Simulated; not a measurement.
# Pt2Sn2, PBEsol: a self-consistent calculation at fixed positions

Program: an electronic-structure code (development build), plane waves with its own PAW datasets. The cell is a known structure type with other elements put in, at an estimated volume, with no exact symmetry. It was generated, and needn't be a real material.

## Input

Lengths are in Å, energies in eV and positions fractional. Keys for the starting density, mixing and convergence are left out.

```yaml
crystal:
  lattice:
    - [4.34568255, -0.03191699, 0.10991838]
    - [-2.20048146, 3.6902527, 0.06274005]
    - [0.14580623, 0.18028048, 5.49462633]
  atoms:
    - { symbol: Pt, position: [0.135095, 0.08691, 0.014423] }
    - { symbol: Pt, position: [0.959428, 0.006524, 0.536965] }
    - { symbol: Sn, position: [0.469829, 0.684676, 0.270609] }
    - { symbol: Sn, position: [0.665062, 0.295562, 0.789915] }
kpoints:
  mp_grid: { grid: [5, 5, 4], shift: [0.5, 0.0, 0.5] }
magnetization:
  spin_polarized: false
scf:
  occupations: { method: fermi_dirac, width: 0.1101 }
  lower_state_search: "off"
hamiltonian:
  pseudopotentials: { kind: paw }
  xc: pbesol
basis:
  ecutwfc: 420
```

## Result

- Free energy: -36667.6015 eV per cell, -9166.9004 eV per atom (its zero depends on the PAW datasets)
- Energy extrapolated to zero smearing: -36667.5629 eV per cell
- Valence electrons: 64
- k-points at the start of the run: 50
- Spin: not polarised

Electrons near each atom are the smooth valence density's integral over a sphere (radii in Å: Pt 1.40, Sn 1.40). The spheres may overlap, only waves up to 11 Å⁻¹ are summed, and the values aren't ionic charges.

| Atom | Electrons |
|---|---|
| Pt 1 | 17.23 |
| Pt 2 | 17.09 |
| Sn 3 | 12.34 |
| Sn 4 | 12.53 |

Long-wave Fourier components of the smooth valence density, as its integral over the cell times exp(-iG·r), in electrons:

| h k l | d, Å | Re | Im |
|---|---|---|---|
| 0 0 1 | 5.481 | 1.72 | 1.90 |
| 1 -1 0 | 3.765 | 20.3 | 2.30 |
| 1 0 0 | 3.708 | 6.65 | 0.00 |
| 0 1 0 | 3.668 | 17.1 | -7.55 |
| 1 0 1 | 3.188 | -13.4 | -3.54 |
| 0 1 1 | 3.145 | 13.5 | -5.71 |
| 1 -1 1 | 3.121 | 11.5 | -15.0 |
| 1 -1 -1 | 3.086 | -14.2 | -3.32 |
| 1 0 -1 | 2.966 | 6.43 | -14.5 |
| 0 1 -1 | 2.960 | -15.8 | -10.6 |
| 0 0 2 | 2.740 | 4.82 | -0.68 |
| 1 0 2 | 2.291 | 18.1 | -15.1 |
| 0 1 2 | 2.268 | 17.9 | -10.6 |
| 1 -1 2 | 2.228 | 17.2 | -8.18 |

This state isn't known to be the ground state.
